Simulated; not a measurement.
# CoGa5K, PBE: a self-consistent calculation at fixed positions

Program: an electronic-structure code (development build), plane waves with its own PAW datasets. The cell is a known structure type with other elements put in, then strained and with its atoms displaced. It was generated, and needn't be a real material.

## Input

Lengths are in Å, energies in eV and positions fractional. Keys for the starting density, mixing and convergence are left out.

```yaml
crystal:
  lattice:
    - [4.448868, -0.025308, 0.037715]
    - [-0.025308, 4.392783, -0.02152]
    - [0.059905, -0.034181, 7.024845]
  atoms:
    - { symbol: Co, position: [0.040148, 0.005922, 0.471095] }
    - { symbol: Ga, position: [0.54839, 0.51127, 0.973863] }
    - { symbol: K, position: [0.976011, 0.981429, 0.997659] }
    - { symbol: Ga, position: [0.974006, 0.490136, 0.314361] }
    - { symbol: Ga, position: [0.5357, 0.038275, 0.309676] }
    - { symbol: Ga, position: [0.001037, 0.518043, 0.723101] }
    - { symbol: Ga, position: [0.448975, 0.983622, 0.69755] }
kpoints:
  mp_grid: { grid: [4, 4, 3], shift: [0.5, 0.0, 0.0] }
magnetization:
  spin_polarized: false
scf:
  occupations: { method: fermi_dirac }
  lower_state_search: "off"
hamiltonian:
  pseudopotentials: { kind: paw }
  xc: pbe
basis:
  ecutwfc: 420
```

## Result

- Free energy: -25578.1728 eV per cell, -3654.0247 eV per atom (its zero depends on the PAW datasets)
- Energy extrapolated to zero smearing: -25578.1228 eV per cell
- Valence electrons: 91
- k-points at the start of the run: 24
- Spin: not polarised

Electrons near each atom are the smooth valence density's integral over a sphere (radii in Å: Co 1.39, Ga 1.40, K 1.40). The spheres may overlap, only waves up to 11 Å⁻¹ are summed, and the values aren't ionic charges.

| Atom | Electrons |
|---|---|
| Co 1 | 16.68 |
| Ga 2 | 11.87 |
| K 3 | 8.11 |
| Ga 4 | 11.92 |
| Ga 5 | 11.96 |
| Ga 6 | 11.86 |
| Ga 7 | 11.90 |

Long-wave Fourier components of the smooth valence density, as its integral over the cell times exp(-iG·r), in electrons:

| h k l | d, Å | Re | Im |
|---|---|---|---|
| 0 0 1 | 7.024 | -11.0 | 0.17 |
| 1 0 0 | 4.448 | 11.3 | 1.20 |
| 0 1 0 | 4.392 | 10.3 | 0.08 |
| 1 0 1 | 3.787 | -10.3 | 3.88 |
| 0 1 -1 | 3.740 | -13.7 | 6.86 |
| 1 0 -1 | 3.729 | -21.2 | 9.96 |
| 0 1 1 | 3.708 | -23.9 | -1.83 |
| 0 0 2 | 3.512 | -3.23 | 12.7 |
| 1 -1 0 | 3.143 | -9.91 | -8.84 |
| 1 1 0 | 3.108 | -8.90 | -6.34 |
| 1 -1 1 | 2.889 | 14.1 | 0.65 |
| 1 -1 -1 | 2.849 | 10.7 | 3.14 |
| 1 1 1 | 2.847 | 15.5 | 0.08 |
| 1 1 -1 | 2.837 | 7.28 | 3.58 |

This state isn't known to be the ground state.
